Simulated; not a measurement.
# Lu4Zn4, PBE: a self-consistent calculation at fixed positions

Program: an electronic-structure code (development build), plane waves with its own PAW datasets. The cell is strained, with displaced atoms. It was generated, and needn't be a real material.

## Input

Lengths are in Å, energies in eV and positions fractional. Keys for the starting density, mixing and convergence are left out.

```yaml
crystal:
  lattice:
    - [3.498029, 0.007897, -3.497202]
    - [0.032079, 7.008408, 0.016285]
    - [3.518096, 0.024182, 3.517269]
  atoms:
    - { symbol: Lu, position: [0.012705, 0.990091, 0.995283] }
    - { symbol: Lu, position: [0.999475, 0.495933, 0.001828] }
    - { symbol: Lu, position: [0.518028, 0.000543, 0.510527] }
    - { symbol: Lu, position: [0.504864, 0.505928, 0.493579] }
    - { symbol: Zn, position: [0.998481, 0.250248, 0.500933] }
    - { symbol: Zn, position: [0.015726, 0.76226, 0.510475] }
    - { symbol: Zn, position: [0.509622, 0.256634, 0.996346] }
    - { symbol: Zn, position: [0.47782, 0.75153, 0.021086] }
kpoints:
  mp_grid: { grid: [4, 3, 4], shift: [0.5, 0.5, 0.5] }
magnetization:
  spin_polarized: false
scf:
  occupations: { method: fermi_dirac }
  lower_state_search: "off"
hamiltonian:
  pseudopotentials: { kind: paw }
  xc: pbe
basis:
  ecutwfc: 420
```

## Result

- Free energy: -72208.5017 eV per cell, -9026.0627 eV per atom (its zero depends on the PAW datasets)
- Energy extrapolated to zero smearing: -72208.3974 eV per cell
- Valence electrons: 148
- k-points at the start of the run: 24
- Spin: not polarised

Electrons near each atom are the smooth valence density's integral over a sphere (radii in Å: Lu 1.40, Zn 1.40). The spheres may overlap, only waves up to 11 Å⁻¹ are summed, and the values aren't ionic charges.

| Atom | Electrons |
|---|---|
| Lu 1 | 22.82 |
| Lu 2 | 22.80 |
| Lu 3 | 22.81 |
| Lu 4 | 22.80 |
| Zn 5 | 11.26 |
| Zn 6 | 11.29 |
| Zn 7 | 11.25 |
| Zn 8 | 11.31 |

Long-wave Fourier components of the smooth valence density, as its integral over the cell times exp(-iG·r), in electrons:

| h k l | d, Å | Re | Im |
|---|---|---|---|
| 0 1 0 | 7.008 | 0.47 | 1.60 |
| 0 0 1 | 4.975 | -0.02 | 0.55 |
| 1 0 0 | 4.946 | 0.15 | -0.32 |
| 0 1 1 | 4.075 | -0.15 | 3.01 |
| 1 1 0 | 4.047 | 4.14 | -0.07 |
| 0 1 -1 | 4.038 | -1.99 | -2.94 |
| 1 -1 0 | 4.035 | -2.03 | -0.17 |
| 1 0 1 | 3.508 | 37.6 | -2.48 |
| 1 0 -1 | 3.507 | 37.9 | -5.53 |
| 0 2 0 | 3.504 | 37.7 | 4.16 |
| 1 1 1 | 3.148 | -1.72 | -2.59 |
| 1 -1 -1 | 3.142 | -3.29 | -3.34 |
| 1 1 -1 | 3.131 | 2.35 | -0.25 |
| 1 -1 1 | 3.126 | 0.35 | -5.32 |

This state isn't known to be the ground state.
